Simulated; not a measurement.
# NC2H5, CAM-B3LYP: a self-consistent calculation at fixed positions

Program: an electronic-structure code (development build), plane waves with its own PAW datasets. The system is an isolated atom, molecule or cluster in a periodic box.

## Input

Lengths are in Å, energies in eV and positions fractional. Keys for the starting density, mixing and convergence are left out.

```yaml
crystal:
  lattice:
    - [9.71414, 0.0, 0.0]
    - [0.0, 9.956331, 0.0]
    - [0.0, 0.0, 11.084939]
  atoms:
    - { symbol: "N", position: [0.557232768, 0.493771068, 0.615225484] }
    - { symbol: C, position: [0.519130356, 0.462353651, 0.484745825] }
    - { symbol: C, position: [0.436661782, 0.523152269, 0.425458789] }
    - { symbol: H, position: [0.609486887, 0.407085077, 0.655952747] }
    - { symbol: H, position: [0.457407328, 0.497065251, 0.657778962] }
    - { symbol: H, position: [0.575164873, 0.381013773, 0.453913437] }
    - { symbol: H, position: [0.390513113, 0.618986227, 0.476024628] }
    - { symbol: H, position: [0.422006404, 0.511894399, 0.342221038] }
kpoints:
  mp_grid: { grid: [1, 1, 1], shift: [0, 0, 0] }
magnetization:
  spin_polarized: false
scf:
  occupations: { method: fermi_dirac }
hamiltonian:
  pseudopotentials: { kind: paw }
  xc: cam_b3lyp
basis:
  ecutwfc: 420
```

## Result

- Free energy: -966.7407 eV per cell, -120.8426 eV per atom (its zero depends on the PAW datasets)
- Valence electrons: 18
- k-points at the start of the run: 1
- Spin: not polarised

Electrons near each atom are the smooth valence density's integral over a sphere (radii in Å: N 1.02, C 1.06, H 0.66). The spheres may overlap, only waves up to 11 Å⁻¹ are summed, and the values aren't ionic charges.

| Atom | Electrons |
|---|---|
| N 1 | 5.24 |
| C 2 | 4.93 |
| C 3 | 4.98 |
| H 4 | 0.83 |
| H 5 | 0.86 |
| H 6 | 0.96 |
| H 7 | 0.76 |
| H 8 | 1.08 |

Long-wave Fourier components of the smooth valence density, as its integral over the cell times exp(-iG·r), in electrons:

| h k l | d, Å | Re | Im |
|---|---|---|---|
| 0 0 1 | 11.085 | -14.4 | 1.48 |
| 0 1 0 | 9.956 | -16.4 | -0.84 |
| 1 0 0 | 9.714 | -15.8 | 0.47 |
| 0 1 1 | 7.407 | 13.7 | -0.78 |
| 0 1 -1 | 7.407 | 12.5 | 2.11 |
| 1 0 1 | 7.306 | 10.4 | -1.53 |
| 1 0 -1 | 7.306 | 15.1 | 1.13 |
| 1 1 0 | 6.953 | 15.7 | 0.40 |
| 1 -1 0 | 6.953 | 13.3 | -1.26 |
| 1 1 1 | 5.890 | -10.9 | 0.77 |
| 1 1 -1 | 5.890 | -14.3 | -1.77 |
| 1 -1 1 | 5.890 | -7.91 | 2.24 |
| 1 -1 -1 | 5.890 | -13.2 | -0.45 |
| 0 0 2 | 5.543 | 6.54 | -1.03 |

This state isn't known to be the ground state.
